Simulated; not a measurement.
# Cs2Br6Fe2, PBE: a self-consistent calculation at fixed positions

Program: an electronic-structure code (development build), plane waves with its own PAW datasets. The cell is a known structure type with other elements put in, then strained and with its atoms displaced. It was generated, and needn't be a real material.

## Input

Lengths are in Å, energies in eV and positions fractional. Keys for the starting density, mixing and convergence are left out.

```yaml
crystal:
  lattice:
    - [3.560438, 6.08356, 0.135885]
    - [-3.999598, 6.337109, -0.052309]
    - [0.156872, 0.040222, 6.11851]
  atoms:
    - { symbol: Cs, position: [0.310405, 0.355906, 0.70228] }
    - { symbol: Cs, position: [0.674101, 0.629545, 0.236343] }
    - { symbol: Br, position: [0.199911, 0.1713, 0.223636] }
    - { symbol: Br, position: [0.906325, 0.28757, 0.756682] }
    - { symbol: Br, position: [0.673517, 0.170107, 0.213114] }
    - { symbol: Br, position: [0.849038, 0.851466, 0.789077] }
    - { symbol: Br, position: [0.156649, 0.72617, 0.246283] }
    - { symbol: Br, position: [0.360581, 0.827419, 0.709915] }
    - { symbol: Fe, position: [0.987211, 0.024912, 0.996446] }
    - { symbol: Fe, position: [0.991273, 0.98649, 0.498335] }
kpoints:
  mp_grid: { grid: [3, 3, 3], shift: [0.5, 0.5, 0.5] }
magnetization:
  spin_polarized: false
scf:
  occupations: { method: fermi_dirac }
  lower_state_search: "off"
hamiltonian:
  pseudopotentials: { kind: paw }
  xc: pbe
basis:
  ecutwfc: 420
```

## Result

- Free energy: -37008.3041 eV per cell, -3700.8304 eV per atom (its zero depends on the PAW datasets)
- Energy extrapolated to zero smearing: -37008.1814 eV per cell
- Valence electrons: 92
- k-points at the start of the run: 14
- Spin: not polarised

Electrons near each atom are the smooth valence density's integral over a sphere (radii in Å: Cs 1.40, Br 1.40, Fe 1.40). The spheres may overlap, only waves up to 11 Å⁻¹ are summed, and the values aren't ionic charges.

| Atom | Electrons |
|---|---|
| Cs 1 | 6.71 |
| Cs 2 | 6.70 |
| Br 3 | 6.07 |
| Br 4 | 6.20 |
| Br 5 | 6.16 |
| Br 6 | 6.18 |
| Br 7 | 6.20 |
| Br 8 | 6.07 |
| Fe 9 | 15.76 |
| Fe 10 | 15.47 |

Long-wave Fourier components of the smooth valence density, as the integral over the cell of the density times exp(-iG·r), in electrons:

| h k l | d, Å | Re | Im |
|---|---|---|---|
| 0 1 0 | 6.649 | 29.9 | -1.79 |
| 1 0 0 | 6.252 | 30.2 | -0.10 |
| 1 1 0 | 6.199 | 29.2 | -0.45 |
| 0 0 1 | 6.112 | 1.18 | -0.23 |
| 0 1 -1 | 4.584 | 0.29 | -4.31 |
| 1 0 1 | 4.485 | 4.00 | 6.66 |
| 0 1 1 | 4.420 | 2.61 | -2.88 |
| 1 1 1 | 4.387 | -1.21 | -3.65 |
| 1 1 -1 | 4.318 | 1.37 | -0.89 |
| 1 0 -1 | 4.264 | -0.40 | 1.86 |
| 1 -1 0 | 3.769 | 26.7 | 3.96 |
| 1 2 0 | 3.735 | 26.0 | 4.77 |
| 2 1 0 | 3.522 | 24.7 | 4.96 |
| 0 2 0 | 3.325 | 9.33 | -0.84 |

This state isn't known to be the ground state. Spin polarisation was switched off, and a magnetic state may lie much lower.
